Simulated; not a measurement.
# Cd4P6Cl2, r2SCAN: a self-consistent calculation at fixed positions

Program: an electronic-structure code (development build), plane waves with its own PAW datasets. The cell is a known structure type with other elements put in, at an estimated volume. It was generated, and needn't be a real material.

## Input

Lengths are in Å, energies in eV and positions fractional. Keys for the starting density, mixing and convergence are left out.

```yaml
crystal:
  lattice:
    - [3.952775, 4.447544, 0.0]
    - [3.952775, -4.447544, 0.0]
    - [1.318505, 0.0, -7.255243]
  atoms:
    - { symbol: Cd, position: [0.147, 0.853, 0.0] }
    - { symbol: Cd, position: [0.853, 0.147, 0.5] }
    - { symbol: Cd, position: [0.651, 0.357, 0.92] }
    - { symbol: Cd, position: [0.357, 0.651, 0.42] }
    - { symbol: P, position: [0.168, 0.092, 0.685] }
    - { symbol: P, position: [0.092, 0.168, 0.185] }
    - { symbol: P, position: [0.042, 0.458, 0.995] }
    - { symbol: P, position: [0.458, 0.042, 0.495] }
    - { symbol: P, position: [0.418, 0.338, 0.21] }
    - { symbol: P, position: [0.338, 0.418, 0.71] }
    - { symbol: Cl, position: [0.623, 0.875, 0.93] }
    - { symbol: Cl, position: [0.875, 0.623, 0.43] }
kpoints:
  mp_grid: { grid: [3, 3, 3], shift: [0.0, 0.0, 0.0] }
magnetization:
  spin_polarized: false
scf:
  occupations: { method: fermi_dirac, width: 0.0895 }
  lower_state_search: "off"
hamiltonian:
  pseudopotentials: { kind: paw }
  xc: r2scan
basis:
  ecutwfc: 500
```

## Result

- Free energy: -39798.4963 eV per cell, -3316.5414 eV per atom (its zero depends on the PAW datasets)
- Energy extrapolated to zero smearing: -39798.4963 eV per cell
- Valence electrons: 124
- k-points at the start of the run: 10
- Spin: not polarised

Electrons near each atom are the smooth valence density's integral over a sphere (radii in Å: Cd 1.40, P 1.39, Cl 1.28). The spheres may overlap, only waves up to 11 Å⁻¹ are summed, and the values aren't ionic charges.

| Atom | Electrons |
|---|---|
| Cd 1 | 18.87 |
| Cd 2 | 18.87 |
| Cd 3 | 18.85 |
| Cd 4 | 18.85 |
| P 5 | 4.93 |
| P 6 | 4.93 |
| P 7 | 4.71 |
| P 8 | 4.71 |
| P 9 | 4.70 |
| P 10 | 4.70 |
| Cl 11 | 6.20 |
| Cl 12 | 6.20 |

Long-wave Fourier components of the smooth valence density, as the integral over the cell of the density times exp(-iG·r), in electrons:

| h k l | d, Å | Re | Im |
|---|---|---|---|
| 0 1 0 | 5.855 | -0.33 | -3.61 |
| 1 0 0 | 5.855 | -0.33 | -3.61 |
| 0 1 1 | 4.889 | 10.5 | 5.34 |
| 1 0 1 | 4.889 | -10.5 | -5.34 |
| 1 -1 0 | 4.447 | -12.3 | 0.00 |
| 0 1 -1 | 4.284 | -10.4 | 0.04 |
| 1 0 -1 | 4.284 | 10.4 | -0.04 |
| 1 1 0 | 3.889 | 46.9 | -1.64 |
| 1 -1 1 | 3.792 | 9.99 | -44.1 |
| 1 -1 -1 | 3.792 | -9.99 | -44.1 |
| 0 0 2 | 3.628 | 48.9 | 26.4 |
| 0 1 2 | 3.288 | 0.53 | -7.92 |
| 1 0 2 | 3.288 | 0.53 | -7.92 |
| 0 2 0 | 2.928 | -11.5 | 0.28 |

This state isn't known to be the ground state.
